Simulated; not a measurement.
# GaF6N2, PBE: a self-consistent calculation at fixed positions

Program: an electronic-structure code (development build), plane waves with its own PAW datasets. The cell is a known structure type with other elements put in, at an estimated volume. It was generated, and needn't be a real material.

## Input

Lengths are in Å, energies in eV and positions fractional. Keys for the starting density, mixing and convergence are left out.

```yaml
crystal:
  lattice:
    - [5.844716, 0.0, 0.0]
    - [-2.922358, 5.061677, 0.0]
    - [0.0, 0.0, 4.840156]
  atoms:
    - { symbol: Ga, position: [0.0, 0.0, 0.0] }
    - { symbol: F, position: [0.136, 0.864, 0.2] }
    - { symbol: F, position: [0.136, 0.272, 0.2] }
    - { symbol: F, position: [0.728, 0.864, 0.2] }
    - { symbol: F, position: [0.864, 0.136, 0.8] }
    - { symbol: F, position: [0.272, 0.136, 0.8] }
    - { symbol: F, position: [0.864, 0.728, 0.8] }
    - { symbol: "N", position: [0.33333, 0.66667, 0.25] }
    - { symbol: "N", position: [0.66667, 0.33333, 0.75] }
kpoints:
  mp_grid: { grid: [4, 4, 4], shift: [0.0, 0.0, 0.0] }
magnetization:
  spin_polarized: false
scf:
  occupations: { method: cold, width: 0.0855 }
  lower_state_search: "off"
hamiltonian:
  pseudopotentials: { kind: paw }
  xc: pbe
basis:
  ecutwfc: 420
```

## Result

- Free energy: -9380.9117 eV per cell, -1042.3235 eV per atom (its zero depends on the PAW datasets)
- Energy extrapolated to zero smearing: -9380.9099 eV per cell
- Valence electrons: 65
- k-points at the start of the run: 13
- Spin: not polarised

Electrons near each atom are the smooth valence density's integral over a sphere (radii in Å: Ga 1.40, F 0.96, N 1.02). The spheres may overlap, only waves up to 11 Å⁻¹ are summed, and the values aren't ionic charges.

| Atom | Electrons |
|---|---|
| Ga 1 | 16.97 |
| F 2 | 6.72 |
| F 3 | 6.72 |
| F 4 | 6.72 |
| F 5 | 6.72 |
| F 6 | 6.72 |
| F 7 | 6.72 |
| N 8 | 3.89 |
| N 9 | 3.89 |

Long-wave Fourier components of the smooth valence density, as its integral over the cell times exp(-iG·r), in electrons:

| h k l | d, Å | Re | Im |
|---|---|---|---|
| 1 0 0 | 5.062 | 21.9 | 0.00 |
| 1 -1 0 | 5.062 | 21.9 | 0.00 |
| 0 1 0 | 5.062 | 21.9 | 0.00 |
| 0 0 1 | 4.840 | 22.5 | 0.00 |
| 0 1 1 | 3.498 | 25.2 | 0.00 |
| 0 1 -1 | 3.498 | 2.32 | 0.00 |
| 1 0 1 | 3.498 | 2.32 | 0.00 |
| 1 0 -1 | 3.498 | 25.2 | 0.00 |
| 1 -1 1 | 3.498 | 25.2 | 0.00 |
| 1 -1 -1 | 3.498 | 2.32 | 0.00 |
| 2 -1 0 | 2.922 | 7.52 | 0.00 |
| 1 1 0 | 2.922 | 7.52 | 0.00 |
| 1 -2 0 | 2.922 | 7.52 | 0.00 |
| 2 0 0 | 2.531 | -6.66 | 0.00 |

This state isn't known to be the ground state.
